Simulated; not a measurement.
# Ni8Pb4O4, r2SCAN: a self-consistent calculation at fixed positions

Program: an electronic-structure code (development build), plane waves with its own PAW datasets. The cell is a known structure type with other elements put in, at an estimated volume. It was generated, and needn't be a real material.

## Input

Lengths are in Å, energies in eV and positions fractional. Keys for the starting density, mixing and convergence are left out.

```yaml
crystal:
  lattice:
    - [0.0, 5.85926362, 0.0]
    - [7.38723806, -2.92963231, 0.0]
    - [1.13187635, 0.0, -5.50918494]
  atoms:
    - { symbol: Ni, position: [0.76004, 0.85326, 0.77805] }
    - { symbol: Ni, position: [0.90678, 0.14674, 0.72195] }
    - { symbol: Ni, position: [0.23996, 0.14674, 0.22195] }
    - { symbol: Ni, position: [0.09322, 0.85326, 0.27805] }
    - { symbol: Ni, position: [0.34078, 0.4898, 0.78933] }
    - { symbol: Ni, position: [0.85098, 0.5102, 0.71067] }
    - { symbol: Ni, position: [0.65922, 0.5102, 0.21067] }
    - { symbol: Ni, position: [0.14902, 0.4898, 0.28933] }
    - { symbol: Pb, position: [0.4464, 0.22788, 0.67677] }
    - { symbol: Pb, position: [0.21852, 0.77212, 0.82323] }
    - { symbol: Pb, position: [0.5536, 0.77212, 0.32323] }
    - { symbol: Pb, position: [0.78148, 0.22788, 0.17677] }
    - { symbol: O, position: [0.6605, 0.6056, 0.8411] }
    - { symbol: O, position: [0.0549, 0.3944, 0.6589] }
    - { symbol: O, position: [0.3395, 0.3944, 0.1589] }
    - { symbol: O, position: [0.9451, 0.6056, 0.3411] }
kpoints:
  mp_grid: { grid: [4, 3, 3], shift: [0.5, 0.5, 0.0] }
magnetization:
  spin_polarized: false
scf:
  occupations: { method: fermi_dirac }
  lower_state_search: "off"
hamiltonian:
  pseudopotentials: { kind: paw }
  xc: r2scan
basis:
  ecutwfc: 500
```

## Result

- Free energy: -96710.4727 eV per cell, -6044.4045 eV per atom (its zero depends on the PAW datasets)
- Energy extrapolated to zero smearing: -96710.2552 eV per cell
- Valence electrons: 224
- k-points at the start of the run: 18
- Spin: not polarised

Electrons near each atom are the smooth valence density's integral over a sphere (radii in Å: Ni 1.38, Pb 1.40, O 0.95). The spheres may overlap, only waves up to 11 Å⁻¹ are summed, and the values aren't ionic charges.

| Atom | Electrons |
|---|---|
| Ni 1 | 17.96 |
| Ni 2 | 17.96 |
| Ni 3 | 17.96 |
| Ni 4 | 17.96 |
| Ni 5 | 18.52 |
| Ni 6 | 18.52 |
| Ni 7 | 18.52 |
| Ni 8 | 18.52 |
| Pb 9 | 12.06 |
| Pb 10 | 12.06 |
| Pb 11 | 12.06 |
| Pb 12 | 12.06 |
| O 13 | 5.84 |
| O 14 | 5.85 |
| O 15 | 5.84 |
| O 16 | 5.85 |

Long-wave Fourier components of the smooth valence density, as its integral over the cell times exp(-iG·r), in electrons:

| h k l | d, Å | Re | Im |
|---|---|---|---|
| 0 1 0 | 7.236 | -37.7 | 0.00 |
| 1 0 0 | 5.431 | 18.8 | 0.00 |
| 1 -1 0 | 5.431 | 18.8 | 0.00 |
| 1 0 1 | 4.022 | -38.3 | 0.00 |
| 1 -1 -1 | 4.022 | 38.3 | 0.00 |
| 1 0 -1 | 3.729 | 16.5 | 0.00 |
| 1 -1 1 | 3.729 | -16.5 | 0.00 |
| 1 -2 0 | 3.724 | 0.43 | 0.00 |
| 1 1 0 | 3.724 | 0.43 | 0.00 |
| 0 2 0 | 3.618 | 13.3 | 0.00 |
| 1 1 1 | 3.335 | -1.67 | 0.00 |
| 1 -2 -1 | 3.335 | 1.67 | 0.00 |
| 2 -1 0 | 2.930 | -26.3 | 0.00 |
| 1 -2 1 | 2.884 | -26.8 | 0.00 |

This state isn't known to be the ground state.
